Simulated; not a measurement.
# Mn5Hg5, PBE: a self-consistent calculation at fixed positions

Program: an electronic-structure code (development build), plane waves with its own PAW datasets. The cell is a slab in vacuum. It was generated, and needn't be a real material.

## Input

Lengths are in Å, energies in eV and positions fractional. Keys for the starting density, mixing and convergence are left out.

```yaml
crystal:
  lattice:
    - [3.382131, 0.0, 0.0]
    - [-0.000738, 3.382401, 0.0]
    - [0.0, 0.0, 28.322477]
  atoms:
    - { symbol: Mn, position: [0.48639, 0.504083, 0.09055] }
    - { symbol: Mn, position: [0.522551, 0.520994, 0.21146] }
    - { symbol: Mn, position: [0.539539, 0.496498, 0.328283] }
    - { symbol: Mn, position: [0.501462, 0.520219, 0.447507] }
    - { symbol: Mn, position: [0.495988, 0.49356, 0.567497] }
    - { symbol: Hg, position: [0.992345, 0.00632, 0.03124] }
    - { symbol: Hg, position: [0.000942, 0.010109, 0.151286] }
    - { symbol: Hg, position: [0.997066, 0.021158, 0.265013] }
    - { symbol: Hg, position: [0.010342, 0.987814, 0.38664] }
    - { symbol: Hg, position: [0.987523, 0.012889, 0.505233] }
kpoints:
  mp_grid: { grid: [5, 5, 1], shift: [0.0, 0.0, 0.0] }
magnetization:
  spin_polarized: false
scf:
  occupations: { method: fermi_dirac }
  lower_state_search: "off"
hamiltonian:
  pseudopotentials: { kind: paw }
  xc: pbe
basis:
  ecutwfc: 420
```

## Result

- Free energy: -88547.7126 eV per cell, -8854.7713 eV per atom (its zero depends on the PAW datasets)
- Energy extrapolated to zero smearing: -88547.1716 eV per cell
- Valence electrons: 175
- k-points at the start of the run: 13
- Spin: not polarised

Electrons near each atom are the smooth valence density's integral over a sphere (radii in Å: Mn 1.40, Hg 1.40). The spheres may overlap, only waves up to 11 Å⁻¹ are summed, and the values aren't ionic charges.

| Atom | Electrons |
|---|---|
| Mn 1 | 14.00 |
| Mn 2 | 14.08 |
| Mn 3 | 14.00 |
| Mn 4 | 14.02 |
| Mn 5 | 13.81 |
| Hg 6 | 18.49 |
| Hg 7 | 18.58 |
| Hg 8 | 18.62 |
| Hg 9 | 18.59 |
| Hg 10 | 18.58 |

Long-wave Fourier components of the smooth valence density, as its integral over the cell times exp(-iG·r), in electrons:

| h k l | d, Å | Re | Im |
|---|---|---|---|
| 0 0 1 | 28.323 | -24.4 | -86.6 |
| 0 0 2 | 14.161 | 21.2 | -14.2 |
| 0 0 3 | 9.441 | -15.1 | -12.3 |
| 0 0 4 | 7.081 | 11.3 | -17.8 |
| 0 0 5 | 5.665 | 0.45 | -2.77 |
| 0 0 6 | 4.720 | -1.60 | -17.7 |
| 0 0 7 | 4.046 | 3.99 | -1.06 |
| 0 0 8 | 3.540 | 4.25 | -10.8 |
| 0 1 0 | 3.382 | 12.9 | -0.82 |
| 1 0 0 | 3.382 | 13.4 | 4.21 |
| 0 1 1 | 3.358 | 9.83 | -10.9 |
| 0 1 -1 | 3.358 | 9.63 | 9.37 |
| 1 0 1 | 3.358 | 13.0 | -12.0 |
| 1 0 -1 | 3.358 | 6.42 | 9.21 |

This state isn't known to be the ground state.
